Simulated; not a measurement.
# Mn17, PBE: a self-consistent calculation at fixed positions

Program: an electronic-structure code (development build), plane waves with its own PAW datasets. The cell is a slab in vacuum. It was generated, and needn't be a real material.

## Input

Lengths are in Å, energies in eV and positions fractional. Keys for the starting density, mixing and convergence are left out.

```yaml
crystal:
  lattice:
    - [4.401485, 0.0, 0.0]
    - [2.218383, 3.801097, 0.0]
    - [0.0, 0.0, 31.31741232]
  atoms:
    - { symbol: Mn, position: [0.807209, 0.856029, 0.27141451] }
    - { symbol: Mn, position: [0.488742, 0.496129, 0.30269782] }
    - { symbol: Mn, position: [0.13202, 0.161914, 0.3306343] }
    - { symbol: Mn, position: [0.858577, 0.846089, 0.35895496] }
    - { symbol: Mn, position: [0.521296, 0.459644, 0.38318443] }
    - { symbol: Mn, position: [0.153851, 0.188943, 0.41404477] }
    - { symbol: Mn, position: [0.825983, 0.847325, 0.44421617] }
    - { symbol: Mn, position: [0.480392, 0.509929, 0.4709807] }
    - { symbol: Mn, position: [0.190559, 0.134947, 0.49842494] }
    - { symbol: Mn, position: [0.839606, 0.830411, 0.52507772] }
    - { symbol: Mn, position: [0.55824, 0.491512, 0.55381674] }
    - { symbol: Mn, position: [0.191514, 0.144392, 0.58311448] }
    - { symbol: Mn, position: [0.871593, 0.802346, 0.61427128] }
    - { symbol: Mn, position: [0.50802, 0.512407, 0.64761958] }
    - { symbol: Mn, position: [0.233298, 0.108618, 0.66886793] }
    - { symbol: Mn, position: [0.875312, 0.781129, 0.70005335] }
    - { symbol: Mn, position: [0.505119, 0.482994, 0.72858549] }
kpoints:
  mp_grid: { grid: [5, 5, 1], shift: [0.0, 0.0, 0.0] }
magnetization:
  spin_polarized: false
scf:
  occupations: { method: fermi_dirac, width: 0.0393 }
  lower_state_search: "off"
hamiltonian:
  pseudopotentials: { kind: paw }
  xc: pbe
efield:
  axis: 3
  dipole_correction: true
basis:
  ecutwfc: 420
```

## Result

- Free energy: -66257.9401 eV per cell, -3897.5259 eV per atom (its zero depends on the PAW datasets)
- Energy extrapolated to zero smearing: -66257.7923 eV per cell
- Valence electrons: 255
- k-points at the start of the run: 13
- Spin: not polarised

Electrons near each atom are the smooth valence density's integral over a sphere (radii in Å: Mn 1.40). The spheres may overlap, only waves up to 11 Å⁻¹ are summed, and the values aren't ionic charges.

| Atom | Electrons |
|---|---|
| Mn 1 | 13.95 |
| Mn 2 | 14.26 |
| Mn 3 | 14.31 |
| Mn 4 | 14.40 |
| Mn 5 | 14.41 |
| Mn 6 | 14.34 |
| Mn 7 | 14.36 |
| Mn 8 | 14.36 |
| Mn 9 | 14.39 |
| Mn 10 | 14.37 |
| Mn 11 | 14.31 |
| Mn 12 | 14.28 |
| Mn 13 | 14.24 |
| Mn 14 | 14.37 |
| Mn 15 | 14.31 |
| Mn 16 | 14.23 |
| Mn 17 | 14.04 |

Long-wave Fourier components of the smooth valence density, as its integral over the cell times exp(-iG·r), in electrons:

| h k l | d, Å | Re | Im |
|---|---|---|---|
| 0 0 1 | 31.317 | -167 | -0.66 |
| 0 0 2 | 15.659 | 8.58 | 2.23 |
| 0 0 3 | 10.439 | 53.2 | -3.35 |
| 0 0 4 | 7.829 | -6.25 | 2.08 |
| 0 0 5 | 6.263 | -34.3 | 0.94 |
| 0 0 6 | 5.220 | 13.8 | -2.91 |
| 0 0 7 | 4.474 | 13.7 | 2.27 |
| 0 0 8 | 3.915 | -4.75 | -0.07 |
| 1 1 0 | 3.817 | 9.72 | 9.60 |
| 1 0 0 | 3.801 | -5.36 | 9.64 |
| 0 1 0 | 3.801 | -2.73 | 11.5 |
| 1 1 1 | 3.789 | 4.04 | 1.46 |
| 1 1 -1 | 3.789 | -9.26 | -0.12 |
| 1 0 1 | 3.774 | 6.80 | -9.20 |

This state isn't known to be the ground state.
